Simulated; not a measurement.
# Ni4Sc2, r2SCANh: a self-consistent calculation at fixed positions

Program: an electronic-structure code (development build), plane waves with its own PAW datasets. The cell is a known structure type with other elements put in, then strained and with its atoms displaced. It was generated, and needn't be a real material.

## Input

Lengths are in Å, energies in eV and positions fractional. Keys for the starting density, mixing and convergence are left out.

```yaml
crystal:
  lattice:
    - [-0.000481, 3.356439, 3.356219]
    - [3.355538, 5.4e-05, 3.355685]
    - [3.355469, 3.355835, 0.000123]
  atoms:
    - { symbol: Ni, position: [0.608069, 0.570969, 0.6322], spin: 2.0 }
    - { symbol: Ni, position: [0.067512, 0.683124, 0.634743], spin: 2.0 }
    - { symbol: Ni, position: [0.682417, 0.639908, 0.067199], spin: 2.0 }
    - { symbol: Ni, position: [0.671289, 0.07918, 0.562738], spin: 2.0 }
    - { symbol: Sc, position: [0.966286, 0.029283, 0.001234], spin: 0.0 }
    - { symbol: Sc, position: [0.213328, 0.257102, 0.273411], spin: 0.0 }
kpoints:
  mp_grid: { grid: [3, 3, 3], shift: [0, 0, 0] }
magnetization:
  spin_polarized: true
scf:
  occupations: { method: fermi_dirac }
hamiltonian:
  pseudopotentials: { kind: paw }
  xc: r2scanh
basis:
  ecutwfc: 500
```

## Result

The hybrid ran on the mesh above. Its free energy and density were then corrected to a 5×5×5 mesh, by adding the change that an r2SCAN run showed between the two meshes.

- Free energy: -27656.4154 eV per cell, -4609.4026 eV per atom (its zero depends on the PAW datasets)
- Valence electrons: 94
- k-points at the start of the run: 14
- Spin: collinear
- Total spin moment of the cell: about 0.1 μB

Electrons near each atom are the smooth valence density's integral over a sphere (radii in Å: Ni 1.38, Sc 1.40). The spheres may overlap, only waves up to 11 Å⁻¹ are summed, and the values aren't ionic charges. The spin moments are the program's own, from other spheres that don't overlap.

| Atom | Electrons | Spin moment, μB |
|---|---|---|
| Ni 1 | 18.12 | 0.00 |
| Ni 2 | 18.95 | 0.00 |
| Ni 3 | 18.53 | -0.02 |
| Ni 4 | 18.66 | 0.01 |
| Sc 5 | 9.87 | 0.02 |
| Sc 6 | 9.81 | 0.03 |

Long-wave Fourier components of the smooth valence density, as the integral over the cell of the density times exp(-iG·r), in electrons:

| h k l | d, Å | Re | Im |
|---|---|---|---|
| 1 0 0 | 3.876 | -2.21 | 24.7 |
| 1 1 1 | 3.875 | -15.9 | -11.8 |
| 0 1 0 | 3.875 | -9.09 | 15.8 |
| 0 0 1 | 3.875 | -13.9 | 14.5 |
| 1 0 1 | 3.356 | -2.06 | 0.29 |
| 1 1 0 | 3.356 | 0.16 | 1.78 |
| 0 1 1 | 3.356 | -14.7 | -1.81 |
| 2 1 1 | 2.373 | 10.4 | -10.8 |
| 1 -1 0 | 2.373 | 13.6 | -4.03 |
| 1 0 -1 | 2.373 | 10.7 | 0.24 |
| 0 1 -1 | 2.373 | 9.71 | 7.08 |
| 1 1 2 | 2.373 | 7.54 | -0.92 |
| 1 2 1 | 2.373 | 14.4 | -23.6 |
| 2 0 1 | 2.024 | 9.14 | 26.3 |

This state isn't known to be the ground state. The atoms' spin moments are those before the correction to the finer mesh.
